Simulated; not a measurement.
# Be2Pd2, r2SCAN: a self-consistent calculation at fixed positions

Program: an electronic-structure code (development build), plane waves with its own PAW datasets. The cell is disordered. It was generated, and needn't be a real material.

## Input

Lengths are in Å, energies in eV and positions fractional. Keys for the starting density, mixing and convergence are left out.

```yaml
crystal:
  lattice:
    - [3.824103, -0.758295, -0.524629]
    - [-0.521974, 3.718546, 0.378589]
    - [-0.899279, 0.990826, 3.884968]
  atoms:
    - { symbol: Be, position: [0.752498, 0.422724, 0.628899] }
    - { symbol: Be, position: [0.327677, 0.737654, 0.310241] }
    - { symbol: Pd, position: [0.997776, 0.086731, 0.432091] }
    - { symbol: Pd, position: [0.404787, 0.393429, 0.984199] }
kpoints:
  mp_grid: { grid: [5, 5, 5], shift: [0.0, 0.5, 0.5] }
magnetization:
  spin_polarized: false
scf:
  occupations: { method: fermi_dirac }
  lower_state_search: "off"
hamiltonian:
  pseudopotentials: { kind: paw }
  xc: r2scan
basis:
  ecutwfc: 500
```

## Result

- Free energy: -14158.8070 eV per cell, -3539.7018 eV per atom (its zero depends on the PAW datasets)
- Energy extrapolated to zero smearing: -14158.7862 eV per cell
- Valence electrons: 40
- k-points at the start of the run: 63
- Spin: not polarised

Electrons near each atom are the smooth valence density's integral over a sphere (radii in Å: Be 1.31, Pd 1.40). The spheres may overlap, only waves up to 11 Å⁻¹ are summed, and the values aren't ionic charges.

| Atom | Electrons |
|---|---|
| Be 1 | 2.13 |
| Be 2 | 2.15 |
| Pd 3 | 17.54 |
| Pd 4 | 17.54 |

Long-wave Fourier components of the smooth valence density, as its integral over the cell times exp(-iG·r), in electrons:

| h k l | d, Å | Re | Im |
|---|---|---|---|
| 0 0 1 | 3.653 | 0.23 | -4.37 |
| 1 0 0 | 3.532 | 1.89 | -7.06 |
| 0 1 0 | 3.422 | 0.19 | -14.2 |
| 1 0 -1 | 3.034 | -20.1 | -1.41 |
| 1 -1 -1 | 2.974 | -0.34 | -3.53 |
| 0 1 1 | 2.918 | -18.5 | -6.90 |
| 1 -1 0 | 2.801 | 19.8 | 4.93 |
| 1 0 1 | 2.228 | -14.5 | -9.10 |
| 0 1 -1 | 2.219 | -12.0 | 2.49 |
| 1 1 0 | 2.216 | 9.99 | 3.63 |
| 1 -1 -2 | 2.006 | 14.3 | -4.13 |
| 2 -1 -1 | 1.928 | -13.1 | -3.88 |
| 1 1 -1 | 1.907 | -1.27 | 11.9 |
| 1 1 1 | 1.883 | -5.36 | 7.27 |

This state isn't known to be the ground state.
